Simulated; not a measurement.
# Ag2Pr, a composed functional: a self-consistent calculation at fixed positions

Program: an electronic-structure code (development build), plane waves with its own PAW datasets. The cell is a known structure type with other elements put in, then strained and with its atoms displaced. It was generated, and needn't be a real material.

## Input

Lengths are in Å, energies in eV and positions fractional. Keys for the starting density, mixing and convergence are left out.

```yaml
crystal:
  lattice:
    - [4.807491, 0.070703, 0.002491]
    - [-2.342515, 4.178376, -0.094093]
    - [0.001702, -0.073238, 3.306305]
  atoms:
    - { symbol: Ag, position: [0.326743, 0.664847, 0.404941] }
    - { symbol: Ag, position: [0.703113, 0.342417, 0.593107] }
    - { symbol: Pr, position: [0.018797, 0.990735, 0.994033] }
kpoints:
  mp_grid: { grid: [4, 4, 5], shift: [0.5, 0.0, 0.5] }
magnetization:
  spin_polarized: false
scf:
  occupations: { method: fermi_dirac, width: 0.0304 }
  lower_state_search: standard
hamiltonian:
  pseudopotentials: { kind: paw }
  xc: { exchange: r2scan, correlation: pbesol }
basis:
  ecutwfc: 500
```

## Result

- Free energy: -22182.7341 eV per cell, -7394.2447 eV per atom (its zero depends on the PAW datasets)
- Energy extrapolated to zero smearing: -22182.7230 eV per cell
- Valence electrons: 51
- k-points at the start of the run: 40
- Spin: not polarised

Electrons near each atom are the smooth valence density's integral over a sphere (radii in Å: Ag 1.40, Pr 1.40). The spheres may overlap, only waves up to 11 Å⁻¹ are summed, and the values aren't ionic charges.

| Atom | Electrons |
|---|---|
| Ag 1 | 18.16 |
| Ag 2 | 18.16 |
| Pr 3 | 10.47 |

Long-wave Fourier components of the smooth valence density, as its integral over the cell times exp(-iG·r), in electrons:

| h k l | d, Å | Re | Im |
|---|---|---|---|
| 1 0 0 | 4.227 | -3.45 | 0.12 |
| 0 1 0 | 4.209 | -8.08 | 0.85 |
| 1 -1 0 | 4.122 | -9.85 | -0.15 |
| 0 0 1 | 3.304 | -16.2 | 0.10 |
| 0 1 -1 | 2.657 | 3.81 | 0.12 |
| 1 0 -1 | 2.629 | 23.2 | -2.58 |
| 1 -1 1 | 2.608 | 25.5 | -1.97 |
| 1 0 1 | 2.578 | -0.15 | 0.04 |
| 1 -1 -1 | 2.549 | 4.90 | -0.96 |
| 0 1 1 | 2.545 | 24.3 | 0.06 |
| 1 1 0 | 2.455 | 24.8 | -2.68 |
| 2 -1 0 | 2.403 | 23.6 | -4.43 |
| 1 -2 0 | 2.393 | 24.3 | -1.87 |
| 2 0 0 | 2.114 | -9.78 | 1.71 |

This state isn't known to be the ground state.
